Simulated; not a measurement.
# Nb7Ga4Sb4, PBE: a self-consistent calculation at fixed positions

Program: an electronic-structure code (development build), plane waves with its own PAW datasets. The cell is a known structure type with other elements put in, then strained and with its atoms displaced. It was generated, and needn't be a real material.

## Input

Lengths are in Å, energies in eV and positions fractional. Keys for the starting density, mixing and convergence are left out.

```yaml
crystal:
  lattice:
    - [0.010111, 3.898196, -0.005314]
    - [3.803323, 0.009914, 0.006345]
    - [1.874267, 1.980702, -19.51295]
  atoms:
    - { symbol: Nb, position: [0.641434, 0.644789, 0.706935] }
    - { symbol: Nb, position: [0.348331, 0.361588, 0.293934] }
    - { symbol: Ga, position: [0.550825, 0.565194, 0.883305] }
    - { symbol: Ga, position: [0.427323, 0.448277, 0.116026] }
    - { symbol: Nb, position: [0.213629, 0.220069, 0.57021] }
    - { symbol: Nb, position: [0.77637, 0.778844, 0.428908] }
    - { symbol: Ga, position: [0.52036, 0.019548, 0.944596] }
    - { symbol: Ga, position: [0.464792, 0.963433, 0.057475] }
    - { symbol: Sb, position: [0.136503, 0.145631, 0.706723] }
    - { symbol: Sb, position: [0.838016, 0.840505, 0.292644] }
    - { symbol: Nb, position: [0.072891, 0.069295, 0.836273] }
    - { symbol: Nb, position: [0.922008, 0.920917, 0.164842] }
    - { symbol: Nb, position: [0.010085, 0.496606, 0.000561] }
    - { symbol: Sb, position: [0.71824, 0.706127, 0.5685] }
    - { symbol: Sb, position: [0.294543, 0.276738, 0.429486] }
kpoints:
  mp_grid: { grid: [5, 5, 1], shift: [0.5, 0.5, 0.5] }
magnetization:
  spin_polarized: false
scf:
  occupations: { method: fermi_dirac }
  lower_state_search: "off"
hamiltonian:
  pseudopotentials: { kind: paw }
  xc: pbe
basis:
  ecutwfc: 420
```

## Result

- Free energy: -72930.7038 eV per cell, -4862.0469 eV per atom (its zero depends on the PAW datasets)
- Energy extrapolated to zero smearing: -72930.5051 eV per cell
- Valence electrons: 203
- k-points at the start of the run: 13
- Spin: not polarised

Electrons near each atom are the smooth valence density's integral over a sphere (radii in Å: Nb 1.40, Ga 1.40, Sb 1.40). The spheres may overlap, only waves up to 11 Å⁻¹ are summed, and the values aren't ionic charges.

| Atom | Electrons |
|---|---|
| Nb 1 | 11.37 |
| Nb 2 | 11.40 |
| Ga 3 | 12.48 |
| Ga 4 | 12.52 |
| Nb 5 | 11.52 |
| Nb 6 | 11.53 |
| Ga 7 | 12.74 |
| Ga 8 | 12.78 |
| Sb 9 | 13.66 |
| Sb 10 | 13.69 |
| Nb 11 | 11.20 |
| Nb 12 | 11.23 |
| Nb 13 | 11.10 |
| Sb 14 | 13.57 |
| Sb 15 | 13.58 |

Long-wave Fourier components of the smooth valence density, as its integral over the cell times exp(-iG·r), in electrons:

| h k l | d, Å | Re | Im |
|---|---|---|---|
| 0 0 1 | 19.513 | 4.54 | -0.44 |
| 0 0 2 | 9.757 | 10.7 | 0.09 |
| 0 0 3 | 6.504 | 9.76 | -0.39 |
| 0 0 4 | 4.878 | -7.22 | -0.42 |
| 0 0 5 | 3.903 | -20.9 | 0.22 |
| 1 0 1 | 3.880 | -13.5 | -1.52 |
| 1 0 0 | 3.878 | -14.8 | -1.58 |
| 0 1 0 | 3.787 | 7.58 | 2.68 |
| 0 1 1 | 3.784 | 10.3 | 2.56 |
| 1 0 2 | 3.737 | -21.0 | -3.85 |
| 1 0 -1 | 3.731 | -17.7 | -3.90 |
| 0 1 -1 | 3.654 | -0.21 | 0.81 |
| 0 1 2 | 3.647 | -2.04 | 0.37 |
| 1 0 3 | 3.491 | -17.8 | 0.10 |

This state isn't known to be the ground state.
